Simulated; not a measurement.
# LuNaSe2, a composed functional +U: a self-consistent calculation at fixed positions

Program: an electronic-structure code (development build), plane waves with its own PAW datasets. The cell is a known structure type with other elements put in, then strained and with its atoms displaced. It was generated, and needn't be a real material.

## Input

Lengths are in Å, energies in eV and positions fractional. Keys for the starting density, mixing and convergence are left out.

```yaml
crystal:
  lattice:
    - [4.103327, 0.042737, -0.004559]
    - [-2.014652, 3.548384, 0.013533]
    - [-0.032427, -2.357734, 6.878079]
  atoms:
    - { symbol: Lu, position: [0.479383, 0.938565, 0.46076] }
    - { symbol: Na, position: [0.065825, 0.09024, 0.02737] }
    - { symbol: Se, position: [0.212892, 0.453192, 0.734744] }
    - { symbol: Se, position: [0.78027, 0.520271, 0.26726] }
kpoints:
  mp_grid: { grid: [5, 5, 3], shift: [0.5, 0.5, 0.0] }
magnetization:
  spin_polarized: false
scf:
  occupations: { method: fermi_dirac }
  lower_state_search: "off"
hamiltonian:
  pseudopotentials: { kind: paw }
  xc: { exchange: r2scan, correlation: pbesol }
  hubbard:
    projectors: all-electron-ortho-atomic
    sites: [{ species: Lu, l: f, u_eff: 1.39 }]
basis:
  ecutwfc: 500
```

## Result

- Free energy: -27221.4730 eV per cell, -6805.3683 eV per atom (its zero depends on the PAW datasets)
- Energy extrapolated to zero smearing: -27221.4730 eV per cell
- Valence electrons: 66
- k-points at the start of the run: 38
- Spin: not polarised

Electrons near each atom are the smooth valence density's integral over a sphere (radii in Å: Lu 1.40, Na 1.40, Se 1.40). The spheres may overlap, only waves up to 11 Å⁻¹ are summed, and the values aren't ionic charges.

| Atom | Electrons |
|---|---|
| Lu 1 | 22.75 |
| Na 2 | 8.26 |
| Se 3 | 15.07 |
| Se 4 | 15.31 |

Eigenvalues of the Hubbard occupation matrices (for one spin):

- Lu 1 4f: 1.00 1.00 1.00 1.00 1.00 1.00 1.00

Long-wave Fourier components of the smooth valence density, as its integral over the cell times exp(-iG·r), in electrons:

| h k l | d, Å | Re | Im |
|---|---|---|---|
| 0 0 1 | 6.886 | -16.9 | -6.78 |
| 1 0 0 | 3.537 | -6.91 | -5.11 |
| 0 1 -1 | 3.513 | -14.5 | -5.58 |
| 1 -1 0 | 3.478 | -11.0 | 5.74 |
| 0 0 2 | 3.443 | -0.54 | 6.65 |
| 1 0 -1 | 3.389 | 1.38 | -4.45 |
| 0 1 0 | 3.380 | -0.25 | 1.21 |
| 1 -1 1 | 3.331 | 1.81 | 1.28 |
| 1 0 1 | 2.949 | 41.9 | 2.89 |
| 0 1 -2 | 2.927 | 44.7 | -1.23 |
| 1 -1 -1 | 2.919 | 42.4 | -7.23 |
| 0 1 1 | 2.709 | -1.99 | -13.3 |
| 1 0 -2 | 2.708 | -8.81 | 5.25 |
| 1 -1 2 | 2.675 | -5.18 | -5.22 |

This state isn't known to be the ground state.
